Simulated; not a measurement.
# Nd2Co2IrC, PBE: a self-consistent calculation at fixed positions

Program: an electronic-structure code (development build), plane waves with its own PAW datasets. The cell is a known structure type with other elements put in, then strained and with its atoms displaced. It was generated, and needn't be a real material.

## Input

Lengths are in Å, energies in eV and positions fractional. Keys for the starting density, mixing and convergence are left out.

```yaml
crystal:
  lattice:
    - [-1.948543, 2.952108, 4.472351]
    - [3.931101, 0.061936, -0.027137]
    - [2.040512, 3.066746, -4.508995]
  atoms:
    - { symbol: Nd, position: [0.164671, 0.690143, 0.796956] }
    - { symbol: Nd, position: [0.837404, 0.369564, 0.173913] }
    - { symbol: Co, position: [0.307765, 0.044497, 0.28109] }
    - { symbol: Co, position: [0.708445, 0.000552, 0.715471] }
    - { symbol: Ir, position: [0.521244, 0.491082, 0.51796] }
    - { symbol: C, position: [0.984129, 0.006174, 0.01007] }
kpoints:
  mp_grid: { grid: [4, 5, 4], shift: [0.5, 0.5, 0.5] }
magnetization:
  spin_polarized: false
scf:
  occupations: { method: fermi_dirac }
  lower_state_search: "off"
hamiltonian:
  pseudopotentials: { kind: paw }
  xc: pbe
basis:
  ecutwfc: 420
```

## Result

- Free energy: -37098.4377 eV per cell, -6183.0729 eV per atom (its zero depends on the PAW datasets)
- Energy extrapolated to zero smearing: -37097.8464 eV per cell
- Valence electrons: 83
- k-points at the start of the run: 40
- Spin: not polarised

Electrons near each atom are the smooth valence density's integral over a sphere (radii in Å: Nd 1.40, Co 1.39, Ir 1.40, C 1.06). The spheres may overlap, only waves up to 11 Å⁻¹ are summed, and the values aren't ionic charges.

| Atom | Electrons |
|---|---|
| Nd 1 | 11.57 |
| Nd 2 | 11.67 |
| Co 3 | 17.33 |
| Co 4 | 17.74 |
| Ir 5 | 16.16 |
| C 6 | 4.14 |

Long-wave Fourier components of the smooth valence density, as its integral over the cell times exp(-iG·r), in electrons:

| h k l | d, Å | Re | Im |
|---|---|---|---|
| 0 0 1 | 5.021 | -8.89 | 1.98 |
| 1 0 0 | 4.967 | -9.07 | 2.60 |
| 1 0 -1 | 4.477 | 34.3 | -0.42 |
| 1 -1 -1 | 3.616 | 12.7 | 3.11 |
| 0 1 0 | 3.581 | 9.60 | -2.98 |
| 0 1 1 | 3.337 | -9.85 | 1.68 |
| 1 -1 0 | 3.244 | -5.56 | -4.69 |
| 1 0 1 | 3.008 | 3.03 | -0.35 |
| 1 -1 -2 | 2.699 | 13.5 | 0.46 |
| 1 0 -2 | 2.686 | -19.6 | 1.90 |
| 2 0 -1 | 2.661 | -26.9 | 4.09 |
| 1 1 0 | 2.653 | 5.48 | 0.49 |
| 2 -1 -1 | 2.633 | 10.6 | -0.83 |
| 0 1 -1 | 2.621 | 14.9 | 0.03 |

This state isn't known to be the ground state.
